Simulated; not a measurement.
# Co10Th2, r2SCAN: a self-consistent calculation at fixed positions

Program: an electronic-structure code (development build), plane waves with its own PAW datasets. The cell matches entry 1524305 of the Crystallography Open Database, at 1.028 times its volume per atom.

## Input

Lengths are in Å, energies in eV and positions fractional. Keys for the starting density, mixing and convergence are left out.

```yaml
crystal:
  lattice:
    - [5.04546557, 0.0, 0.0]
    - [-5.04546557, 8.73900071, 0.0]
    - [0.0, 0.0, 4.03869383]
  atoms:
    - { symbol: Co, position: [0.5, 0.0, 0.5], spin: 3.0 }
    - { symbol: Co, position: [0.5, 0.5, 0.5], spin: 3.0 }
    - { symbol: Co, position: [0.5, 0.25, 0.5], spin: 3.0 }
    - { symbol: Co, position: [0.5, 0.75, 0.5], spin: 3.0 }
    - { symbol: Co, position: [0.0, 0.25, 0.5], spin: 3.0 }
    - { symbol: Co, position: [0.0, 0.75, 0.5], spin: 3.0 }
    - { symbol: Co, position: [0.3333, 0.33335, 0.0], spin: 3.0 }
    - { symbol: Co, position: [0.3333, 0.83335, 0.0], spin: 3.0 }
    - { symbol: Co, position: [0.6666, 0.16665, 0.0], spin: 3.0 }
    - { symbol: Co, position: [0.6666, 0.66665, 0.0], spin: 3.0 }
    - { symbol: Th, position: [0.0, 0.0, 0.0], spin: 0.0 }
    - { symbol: Th, position: [0.0, 0.5, 0.0], spin: 0.0 }
kpoints:
  mp_grid: { grid: [4, 2, 5], shift: [0.0, 0.5, 0.0] }
magnetization:
  spin_polarized: true
scf:
  occupations: { method: fermi_dirac }
hamiltonian:
  pseudopotentials: { kind: paw }
  xc: r2scan
basis:
  ecutwfc: 500
```

## Result

- Free energy: -77805.1355 eV per cell, -6483.7613 eV per atom (its zero depends on the PAW datasets)
- Energy extrapolated to zero smearing: -77804.9070 eV per cell
- Valence electrons: 194
- k-points at the start of the run: 20 (the crystal's symmetry wasn't imposed)
- Spin: collinear
- Total spin moment of the cell: about 14.5 μB

Electrons near each atom are the smooth valence density's integral over a sphere (radii in Å: Co 1.39, Th 1.40). The spheres may overlap, only waves up to 11 Å⁻¹ are summed, and the values aren't ionic charges. The spin moments are the program's own, from other spheres that don't overlap.

| Atom | Electrons | Spin moment, μB |
|---|---|---|
| Co 1 | 16.85 | 1.81 |
| Co 2 | 16.85 | 1.81 |
| Co 3 | 16.86 | 1.79 |
| Co 4 | 16.86 | 1.79 |
| Co 5 | 16.86 | 1.79 |
| Co 6 | 16.86 | 1.79 |
| Co 7 | 16.89 | 1.65 |
| Co 8 | 16.89 | 1.65 |
| Co 9 | 16.89 | 1.65 |
| Co 10 | 16.89 | 1.65 |
| Th 11 | 8.64 | -0.32 |
| Th 12 | 8.64 | -0.32 |

Long-wave Fourier components of the smooth valence density, as its integral over the cell times exp(-iG·r), in electrons:

| h k l | d, Å | Re | Im |
|---|---|---|---|
| 1 0 0 | 4.370 | -44.9 | -0.01 |
| 1 -2 0 | 4.370 | -44.9 | -0.01 |
| 0 2 0 | 4.370 | -44.9 | 0.00 |
| 0 0 1 | 4.039 | -16.0 | 0.00 |
| 1 0 1 | 2.966 | 7.40 | -0.01 |
| 1 0 -1 | 2.966 | 7.40 | -0.01 |
| 1 -2 1 | 2.966 | 7.40 | -0.01 |
| 1 -2 -1 | 2.966 | 7.40 | -0.01 |
| 0 2 1 | 2.966 | 7.45 | 0.00 |
| 0 2 -1 | 2.966 | 7.45 | 0.00 |
| 2 -2 0 | 2.523 | 27.5 | 0.03 |
| 1 2 0 | 2.523 | 27.6 | 0.01 |
| 1 -4 0 | 2.523 | 27.6 | 0.01 |
| 2 0 0 | 2.185 | 43.9 | -0.01 |

This state isn't known to be the ground state.
